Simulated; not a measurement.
# Nb4As8Ag4, r2SCAN: a self-consistent calculation at fixed positions

Program: an electronic-structure code (development build), plane waves with its own PAW datasets. The cell is a known structure type with other elements put in, then strained and with its atoms displaced. It was generated, and needn't be a real material.

## Input

Lengths are in Å, energies in eV and positions fractional. Keys for the starting density, mixing and convergence are left out.

```yaml
crystal:
  lattice:
    - [5.806006, 0.012554, 0.133057]
    - [0.007835, 3.397068, -0.017928]
    - [0.29564, -0.063824, 13.214784]
  atoms:
    - { symbol: Nb, position: [0.020065, 0.202296, 0.168293] }
    - { symbol: Nb, position: [0.491181, 0.694628, 0.673286] }
    - { symbol: Nb, position: [0.546754, 0.230563, 0.341167] }
    - { symbol: Nb, position: [0.981985, 0.77568, 0.838962] }
    - { symbol: As, position: [0.156195, 0.289817, 0.68718] }
    - { symbol: As, position: [0.342897, 0.747232, 0.18985] }
    - { symbol: As, position: [0.676968, 0.200924, 0.802049] }
    - { symbol: As, position: [0.839372, 0.805171, 0.300425] }
    - { symbol: Ag, position: [0.002561, 0.248085, 0.417217] }
    - { symbol: Ag, position: [0.508584, 0.738778, 0.906501] }
    - { symbol: Ag, position: [0.505513, 0.252004, 0.089242] }
    - { symbol: Ag, position: [0.974107, 0.817024, 0.587866] }
    - { symbol: As, position: [0.194225, 0.219701, 0.965073] }
    - { symbol: As, position: [0.299964, 0.711395, 0.461472] }
    - { symbol: As, position: [0.722199, 0.248678, 0.544374] }
    - { symbol: As, position: [0.851895, 0.738988, 0.034556] }
kpoints:
  mp_grid: { grid: [3, 5, 2], shift: [0.5, 0.0, 0.5] }
magnetization:
  spin_polarized: false
scf:
  occupations: { method: fermi_dirac }
  lower_state_search: "off"
hamiltonian:
  pseudopotentials: { kind: paw }
  xc: r2scan
basis:
  ecutwfc: 500
```

## Result

- Free energy: -87583.4662 eV per cell, -5473.9666 eV per atom (its zero depends on the PAW datasets)
- Energy extrapolated to zero smearing: -87583.3431 eV per cell
- Valence electrons: 248
- k-points at the start of the run: 15
- Spin: not polarised

Electrons near each atom are the smooth valence density's integral over a sphere (radii in Å: Nb 1.40, As 1.40, Ag 1.40). The spheres may overlap, only waves up to 11 Å⁻¹ are summed, and the values aren't ionic charges.

| Atom | Electrons |
|---|---|
| Nb 1 | 11.57 |
| Nb 2 | 11.45 |
| Nb 3 | 11.50 |
| Nb 4 | 11.53 |
| As 5 | 14.63 |
| As 6 | 14.66 |
| As 7 | 14.80 |
| As 8 | 14.84 |
| Ag 9 | 18.68 |
| Ag 10 | 18.56 |
| Ag 11 | 18.56 |
| Ag 12 | 18.84 |
| As 13 | 14.39 |
| As 14 | 14.36 |
| As 15 | 14.79 |
| As 16 | 14.34 |

Long-wave Fourier components of the smooth valence density, as its integral over the cell times exp(-iG·r), in electrons:

| h k l | d, Å | Re | Im |
|---|---|---|---|
| 0 0 1 | 13.204 | -0.33 | 1.62 |
| 0 0 2 | 6.602 | 16.0 | -2.13 |
| 1 0 0 | 5.801 | 7.40 | 5.96 |
| 1 0 1 | 5.402 | -29.6 | -3.93 |
| 1 0 -1 | 5.225 | -23.3 | -3.59 |
| 1 0 2 | 4.459 | -2.36 | -5.40 |
| 0 0 3 | 4.401 | -1.64 | 0.35 |
| 1 0 -2 | 4.263 | 15.2 | -0.92 |
| 1 0 3 | 3.586 | 0.83 | 4.22 |
| 1 0 -3 | 3.432 | 11.9 | -2.92 |
| 0 1 0 | 3.397 | 9.45 | -1.34 |
| 0 0 4 | 3.301 | -17.0 | 2.25 |
| 0 1 -1 | 3.298 | 5.08 | 7.15 |
| 0 1 1 | 3.282 | -2.56 | 1.02 |

This state isn't known to be the ground state.
